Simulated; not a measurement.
# TaSe2Li, PBE: a self-consistent calculation at fixed positions

Program: an electronic-structure code (development build), plane waves with its own PAW datasets. The cell is a known structure type with other elements put in, at an estimated volume. It was generated, and needn't be a real material.

## Input

Lengths are in Å, energies in eV and positions fractional. Keys for the starting density, mixing and convergence are left out.

```yaml
crystal:
  lattice:
    - [1.839675, 3.186409, 0.0]
    - [-1.839675, 3.186409, 0.0]
    - [0.0, 0.0, 6.582092]
  atoms:
    - { symbol: Ta, position: [0.0, 0.0, 0.0] }
    - { symbol: Se, position: [0.33333, 0.33334, 0.238] }
    - { symbol: Se, position: [0.66667, 0.66666, 0.762] }
    - { symbol: Li, position: [0.0, 0.0, 0.5] }
kpoints:
  mp_grid: { grid: [6, 6, 3], shift: [0.0, 0.0, 0.5] }
magnetization:
  spin_polarized: false
scf:
  occupations: { method: fermi_dirac }
  lower_state_search: "off"
hamiltonian:
  pseudopotentials: { kind: paw }
  xc: pbe
basis:
  ecutwfc: 420
```

## Result

- Free energy: -21078.4918 eV per cell, -5269.6230 eV per atom (its zero depends on the PAW datasets)
- Energy extrapolated to zero smearing: -21078.4696 eV per cell
- Valence electrons: 48
- k-points at the start of the run: 17
- Spin: not polarised

Electrons near each atom are the smooth valence density's integral over a sphere (radii in Å: Ta 1.40, Se 1.40, Li 1.40). The spheres may overlap, only waves up to 11 Å⁻¹ are summed, and the values aren't ionic charges.

| Atom | Electrons |
|---|---|
| Ta 1 | 11.17 |
| Se 2 | 15.24 |
| Se 3 | 15.24 |
| Li 4 | 2.63 |

Long-wave Fourier components of the smooth valence density, as its integral over the cell times exp(-iG·r), in electrons:

| h k l | d, Å | Re | Im |
|---|---|---|---|
| 0 0 1 | 6.582 | 10.7 | 0.00 |
| 0 0 2 | 3.291 | -13.8 | 0.00 |
| 0 1 0 | 3.186 | -2.42 | 0.00 |
| 1 0 0 | 3.186 | -2.42 | 0.00 |
| 1 1 0 | 3.186 | -2.42 | 0.00 |
| 0 1 1 | 2.868 | -14.6 | 0.00 |
| 0 1 -1 | 2.868 | 21.9 | 0.00 |
| 1 0 1 | 2.868 | -14.6 | 0.00 |
| 1 0 -1 | 2.868 | 21.9 | 0.00 |
| 1 1 1 | 2.868 | 21.9 | 0.00 |
| 1 1 -1 | 2.868 | -14.6 | 0.00 |
| 0 1 2 | 2.289 | 12.4 | 0.00 |
| 0 1 -2 | 2.289 | 17.0 | 0.00 |
| 1 0 2 | 2.289 | 12.4 | 0.00 |

This state isn't known to be the ground state.
